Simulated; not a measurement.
# O6H6Y2, a composed functional: a self-consistent calculation at fixed positions

Program: an electronic-structure code (development build), plane waves with its own PAW datasets. The cell comes from a database entry, at a slightly scaled volume.

## Input

Lengths are in Å, energies in eV and positions fractional. Keys for the starting density, mixing and convergence are left out.

```yaml
crystal:
  lattice:
    - [6.275112, 0.0, 0.0]
    - [-3.137556, 5.434411, 0.0]
    - [0.0, 0.0, 3.551988]
  atoms:
    - { symbol: O, position: [0.3958, 0.3116, 0.25] }
    - { symbol: O, position: [0.0842, 0.3958, 0.75] }
    - { symbol: O, position: [0.6884, 0.0842, 0.25] }
    - { symbol: O, position: [0.6042, 0.6884, 0.75] }
    - { symbol: O, position: [0.9158, 0.6042, 0.25] }
    - { symbol: O, position: [0.3116, 0.9158, 0.75] }
    - { symbol: H, position: [0.258456, 0.143656, 0.25] }
    - { symbol: H, position: [0.1148, 0.258456, 0.75] }
    - { symbol: H, position: [0.856344, 0.1148, 0.25] }
    - { symbol: H, position: [0.741544, 0.856344, 0.75] }
    - { symbol: H, position: [0.8852, 0.741544, 0.25] }
    - { symbol: H, position: [0.143656, 0.8852, 0.75] }
    - { symbol: "Y", position: [0.33333, 0.66667, 0.25] }
    - { symbol: "Y", position: [0.66666, 0.33333, 0.75] }
kpoints:
  mp_grid: { grid: [4, 4, 5], shift: [0.0, 0.0, 0.0] }
magnetization:
  spin_polarized: false
scf:
  occupations: { method: fermi_dirac }
  lower_state_search: "off"
hamiltonian:
  pseudopotentials: { kind: paw }
  xc: { exchange: { rpbe: 0.39, rpw86: 0.61 }, correlation: pbesol }
basis:
  ecutwfc: 420
```

## Result

- Free energy: -11311.0526 eV per cell, -807.9323 eV per atom (its zero depends on the PAW datasets)
- Energy extrapolated to zero smearing: -11311.0526 eV per cell
- Valence electrons: 64
- k-points at the start of the run: 12
- Spin: not polarised

Electrons near each atom are the smooth valence density's integral over a sphere (radii in Å: O 0.95, H 0.66, Y 1.40). The spheres may overlap, only waves up to 11 Å⁻¹ are summed, and the values aren't ionic charges.

| Atom | Electrons |
|---|---|
| O 1 | 5.88 |
| O 2 | 5.88 |
| O 3 | 5.88 |
| O 4 | 5.88 |
| O 5 | 5.88 |
| O 6 | 5.88 |
| H 7 | 1.06 |
| H 8 | 1.06 |
| H 9 | 1.06 |
| H 10 | 1.06 |
| H 11 | 1.06 |
| H 12 | 1.06 |
| Y 13 | 8.84 |
| Y 14 | 8.84 |

Long-wave Fourier components of the smooth valence density, as its integral over the cell times exp(-iG·r), in electrons:

| h k l | d, Å | Re | Im |
|---|---|---|---|
| 0 1 0 | 5.434 | -9.83 | 0.00 |
| 1 0 0 | 5.434 | -9.83 | 0.00 |
| 1 -1 0 | 5.434 | -9.83 | 0.00 |
| 1 1 0 | 3.138 | -0.11 | 0.00 |
| 1 -2 0 | 3.138 | -0.11 | 0.00 |
| 2 -1 0 | 3.138 | -0.11 | 0.00 |
| 0 1 1 | 2.973 | 1.10 | 0.00 |
| 0 1 -1 | 2.973 | -1.10 | 0.00 |
| 1 0 1 | 2.973 | -1.10 | 0.00 |
| 1 0 -1 | 2.973 | 1.10 | 0.00 |
| 1 -1 1 | 2.973 | 1.10 | 0.00 |
| 1 -1 -1 | 2.973 | -1.10 | 0.00 |
| 0 2 0 | 2.717 | -5.65 | 0.00 |
| 2 0 0 | 2.717 | -5.65 | 0.00 |

This state isn't known to be the ground state.
